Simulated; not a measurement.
# BSnSc3, a composed functional: a self-consistent calculation at fixed positions

Program: an electronic-structure code (development build), plane waves with its own PAW datasets. The cell is a known structure type with other elements put in, at an estimated volume. It was generated, and needn't be a real material.

## Input

Lengths are in Å, energies in eV and positions fractional. Keys for the starting density, mixing and convergence are left out.

```yaml
crystal:
  lattice:
    - [4.596006, 0.0, 0.0]
    - [0.0, 4.596006, 0.0]
    - [0.0, 0.0, 4.596006]
  atoms:
    - { symbol: B, position: [0.5, 0.5, 0.5] }
    - { symbol: Sn, position: [0.0, 0.0, 0.0] }
    - { symbol: Sc, position: [0.0, 0.5, 0.5] }
    - { symbol: Sc, position: [0.5, 0.0, 0.5] }
    - { symbol: Sc, position: [0.5, 0.5, 0.0] }
kpoints:
  mp_grid: { grid: [4, 4, 4], shift: [0.0, 0.0, 0.0] }
magnetization:
  spin_polarized: false
scf:
  occupations: { method: fermi_dirac, width: 0.1439 }
  lower_state_search: "off"
hamiltonian:
  pseudopotentials: { kind: paw }
  xc: { exchange: rpbe, correlation: lyp }
basis:
  ecutwfc: 420
```

## Result

- Free energy: -12611.7140 eV per cell, -2522.3428 eV per atom (its zero depends on the PAW datasets)
- Energy extrapolated to zero smearing: -12611.6487 eV per cell
- Valence electrons: 50
- k-points at the start of the run: 10
- Spin: not polarised

Electrons near each atom are the smooth valence density's integral over a sphere (radii in Å: B 1.15, Sn 1.40, Sc 1.40). The spheres may overlap, only waves up to 11 Å⁻¹ are summed, and the values aren't ionic charges.

| Atom | Electrons |
|---|---|
| B 1 | 3.04 |
| Sn 2 | 12.37 |
| Sc 3 | 9.67 |
| Sc 4 | 9.67 |
| Sc 5 | 9.67 |

Long-wave Fourier components of the smooth valence density, as its integral over the cell times exp(-iG·r), in electrons:

| h k l | d, Å | Re | Im |
|---|---|---|---|
| 0 0 1 | 4.596 | 0.08 | 0.00 |
| 0 1 0 | 4.596 | 0.08 | 0.00 |
| 1 0 0 | 4.596 | 0.08 | 0.00 |
| 0 1 1 | 3.250 | 3.86 | 0.00 |
| 0 1 -1 | 3.250 | 3.86 | 0.00 |
| 1 0 1 | 3.250 | 3.86 | 0.00 |
| 1 0 -1 | 3.250 | 3.86 | 0.00 |
| 1 1 0 | 3.250 | 3.86 | 0.00 |
| 1 -1 0 | 3.250 | 3.86 | 0.00 |
| 1 1 1 | 2.654 | 23.0 | 0.00 |
| 1 1 -1 | 2.654 | 23.0 | 0.00 |
| 1 -1 1 | 2.654 | 23.0 | 0.00 |
| 1 -1 -1 | 2.654 | 23.0 | 0.00 |
| 0 0 2 | 2.298 | 21.6 | 0.00 |

This state isn't known to be the ground state.
